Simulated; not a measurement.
# Cs2Co2Br6, PBE: a self-consistent calculation at fixed positions

Program: an electronic-structure code (development build), plane waves with its own PAW datasets. The cell is a known structure type with other elements put in, at an estimated volume. It was generated, and needn't be a real material.

## Input

Lengths are in Å, energies in eV and positions fractional. Keys for the starting density, mixing and convergence are left out.

```yaml
crystal:
  lattice:
    - [7.394922, 0.0, 0.0]
    - [-3.697461, 6.404192, 0.0]
    - [0.0, 0.0, 6.129608]
  atoms:
    - { symbol: Cs, position: [0.3333, 0.6667, 0.75] }
    - { symbol: Cs, position: [0.6666, 0.3333, 0.25] }
    - { symbol: Co, position: [0.0, 0.0, 0.0] }
    - { symbol: Co, position: [0.0, 0.0, 0.5] }
    - { symbol: Br, position: [0.15346, 0.30692, 0.25] }
    - { symbol: Br, position: [0.84654, 0.15346, 0.75] }
    - { symbol: Br, position: [0.69308, 0.84654, 0.25] }
    - { symbol: Br, position: [0.84654, 0.69308, 0.75] }
    - { symbol: Br, position: [0.15346, 0.84654, 0.25] }
    - { symbol: Br, position: [0.30692, 0.15346, 0.75] }
kpoints:
  mp_grid: { grid: [3, 3, 3], shift: [0.0, 0.0, 0.0] }
magnetization:
  spin_polarized: false
scf:
  occupations: { method: fermi_dirac }
  lower_state_search: "off"
hamiltonian:
  pseudopotentials: { kind: paw }
  xc: pbe
basis:
  ecutwfc: 420
```

## Result

- Free energy: -38301.2273 eV per cell, -3830.1227 eV per atom (its zero depends on the PAW datasets)
- Energy extrapolated to zero smearing: -38301.0579 eV per cell
- Valence electrons: 94
- k-points at the start of the run: 8
- Spin: not polarised

Electrons near each atom are the smooth valence density's integral over a sphere (radii in Å: Cs 1.40, Co 1.39, Br 1.40). The spheres may overlap, only waves up to 11 Å⁻¹ are summed, and the values aren't ionic charges.

| Atom | Electrons |
|---|---|
| Cs 1 | 6.67 |
| Cs 2 | 6.67 |
| Co 3 | 16.53 |
| Co 4 | 16.53 |
| Br 5 | 6.13 |
| Br 6 | 6.13 |
| Br 7 | 6.13 |
| Br 8 | 6.13 |
| Br 9 | 6.13 |
| Br 10 | 6.13 |

Long-wave Fourier components of the smooth valence density, as its integral over the cell times exp(-iG·r), in electrons:

| h k l | d, Å | Re | Im |
|---|---|---|---|
| 0 1 0 | 6.404 | 33.8 | 0.00 |
| 1 0 0 | 6.404 | 33.8 | 0.00 |
| 1 -1 0 | 6.404 | 33.8 | 0.00 |
| 0 1 1 | 4.428 | -2.40 | 0.00 |
| 0 1 -1 | 4.428 | 2.40 | 0.00 |
| 1 0 1 | 4.428 | 2.40 | 0.00 |
| 1 0 -1 | 4.428 | -2.40 | 0.00 |
| 1 -1 1 | 4.428 | -2.40 | 0.00 |
| 1 -1 -1 | 4.428 | 2.40 | 0.00 |
| 1 1 0 | 3.697 | 28.4 | 0.00 |
| 1 -2 0 | 3.697 | 28.4 | 0.00 |
| 2 -1 0 | 3.697 | 28.4 | 0.01 |
| 0 2 0 | 3.202 | 13.2 | 0.00 |
| 2 0 0 | 3.202 | 13.2 | 0.00 |

This state isn't known to be the ground state.
